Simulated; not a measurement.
# SeEr, a composed functional: a self-consistent calculation at fixed positions

Program: an electronic-structure code (development build), plane waves with its own PAW datasets. The cell is a known structure type with other elements put in, at an estimated volume. It was generated, and needn't be a real material.

## Input

Lengths are in Å, energies in eV and positions fractional. Keys for the starting density, mixing and convergence are left out.

```yaml
crystal:
  lattice:
    - [0.0, 2.8625, 2.8625]
    - [2.8625, 0.0, 2.8625]
    - [2.8625, 2.8625, 0.0]
  atoms:
    - { symbol: Se, position: [0.5, 0.5, 0.5] }
    - { symbol: Er, position: [0.0, 0.0, 0.0] }
kpoints:
  mp_grid: { grid: [5, 5, 5], shift: [0.0, 0.0, 0.0] }
magnetization:
  spin_polarized: false
scf:
  occupations: { method: fermi_dirac }
  lower_state_search: "off"
hamiltonian:
  pseudopotentials: { kind: paw }
  xc: { exchange: { pbe: 0.87, rpbe: 0.13 }, correlation: pbe }
basis:
  ecutwfc: 420
```

## Result

- Free energy: -17561.4395 eV per cell, -8780.7197 eV per atom (its zero depends on the PAW datasets)
- Energy extrapolated to zero smearing: -17561.1708 eV per cell
- Valence electrons: 38
- k-points at the start of the run: 10
- Spin: not polarised

Electrons near each atom are the smooth valence density's integral over a sphere (radii in Å: Se 1.40, Er 1.40). The spheres may overlap, only waves up to 11 Å⁻¹ are summed, and the values aren't ionic charges.

| Atom | Electrons |
|---|---|
| Se 1 | 15.25 |
| Er 2 | 20.04 |

Long-wave Fourier components of the smooth valence density, as its integral over the cell times exp(-iG·r), in electrons:

| h k l | d, Å | Re | Im |
|---|---|---|---|
| 0 0 1 | 3.305 | 3.85 | 0.00 |
| 0 1 0 | 3.305 | 3.85 | 0.00 |
| 1 0 0 | 3.305 | 3.85 | 0.00 |
| 1 1 1 | 3.305 | 3.85 | 0.00 |
| 0 1 1 | 2.862 | 24.7 | 0.00 |
| 1 0 1 | 2.862 | 24.7 | 0.00 |
| 1 1 0 | 2.862 | 24.7 | 0.00 |
| 0 1 -1 | 2.024 | 18.3 | 0.00 |
| 1 0 -1 | 2.024 | 18.3 | 0.00 |
| 1 1 2 | 2.024 | 18.3 | 0.00 |
| 1 2 1 | 2.024 | 18.3 | 0.00 |
| 1 -1 0 | 2.024 | 18.3 | 0.00 |
| 2 1 1 | 2.024 | 18.3 | 0.00 |
| 0 1 2 | 1.726 | 1.92 | 0.00 |

This state isn't known to be the ground state.
